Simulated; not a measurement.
# ThCl6Cs2, PBE: a self-consistent calculation at fixed positions

Program: an electronic-structure code (development build), plane waves with its own PAW datasets. The cell matches entry 2310668 of the Crystallography Open Database, at 1.008 times its volume per atom.

## Input

Lengths are in Å, energies in eV and positions fractional. Keys for the starting density, mixing and convergence are left out.

```yaml
crystal:
  lattice:
    - [7.634413, 0.0, 0.0]
    - [-3.817206, 6.611598, 0.0]
    - [0.0, 0.0, 6.054188]
  atoms:
    - { symbol: Th, position: [0.0, 0.0, 0.0] }
    - { symbol: Cl, position: [0.178, 0.822, 0.256] }
    - { symbol: Cl, position: [0.178, 0.356, 0.256] }
    - { symbol: Cl, position: [0.644, 0.822, 0.256] }
    - { symbol: Cl, position: [0.822, 0.178, 0.744] }
    - { symbol: Cl, position: [0.356, 0.178, 0.744] }
    - { symbol: Cl, position: [0.822, 0.644, 0.744] }
    - { symbol: Cs, position: [0.3333, 0.6667, 0.75] }
    - { symbol: Cs, position: [0.6667, 0.3333, 0.25] }
kpoints:
  mp_grid: { grid: [3, 3, 3], shift: [0.0, 0.0, 0.0] }
magnetization:
  spin_polarized: false
scf:
  occupations: { method: fermi_dirac }
  lower_state_search: "off"
hamiltonian:
  pseudopotentials: { kind: paw }
  xc: pbe
basis:
  ecutwfc: 420
```

## Result

- Free energy: -31071.2861 eV per cell, -3452.3651 eV per atom (its zero depends on the PAW datasets)
- Energy extrapolated to zero smearing: -31071.2861 eV per cell
- Valence electrons: 72
- k-points at the start of the run: 10
- Spin: not polarised

Electrons near each atom are the smooth valence density's integral over a sphere (radii in Å: Th 1.40, Cl 1.28, Cs 1.40). The spheres may overlap, only waves up to 11 Å⁻¹ are summed, and the values aren't ionic charges.

| Atom | Electrons |
|---|---|
| Th 1 | 8.37 |
| Cl 2 | 6.20 |
| Cl 3 | 6.20 |
| Cl 4 | 6.20 |
| Cl 5 | 6.20 |
| Cl 6 | 6.20 |
| Cl 7 | 6.20 |
| Cs 8 | 6.68 |
| Cs 9 | 6.68 |

Long-wave Fourier components of the smooth valence density, as its integral over the cell times exp(-iG·r), in electrons:

| h k l | d, Å | Re | Im |
|---|---|---|---|
| 0 1 0 | 6.612 | 5.25 | 0.00 |
| 1 0 0 | 6.612 | 5.25 | 0.00 |
| 1 -1 0 | 6.612 | 5.24 | 0.00 |
| 0 0 1 | 6.054 | 7.17 | 0.00 |
| 0 1 1 | 4.465 | 7.98 | 0.00 |
| 0 1 -1 | 4.465 | 5.04 | 0.00 |
| 1 0 1 | 4.465 | 5.04 | 0.00 |
| 1 0 -1 | 4.465 | 7.98 | 0.00 |
| 1 -1 1 | 4.465 | 7.99 | 0.00 |
| 1 -1 -1 | 4.465 | 5.04 | 0.00 |
| 1 1 0 | 3.817 | 5.45 | 0.00 |
| 1 -2 0 | 3.817 | 5.45 | 0.00 |
| 2 -1 0 | 3.817 | 5.45 | 0.00 |
| 0 2 0 | 3.306 | -10.9 | 0.00 |

This state isn't known to be the ground state.
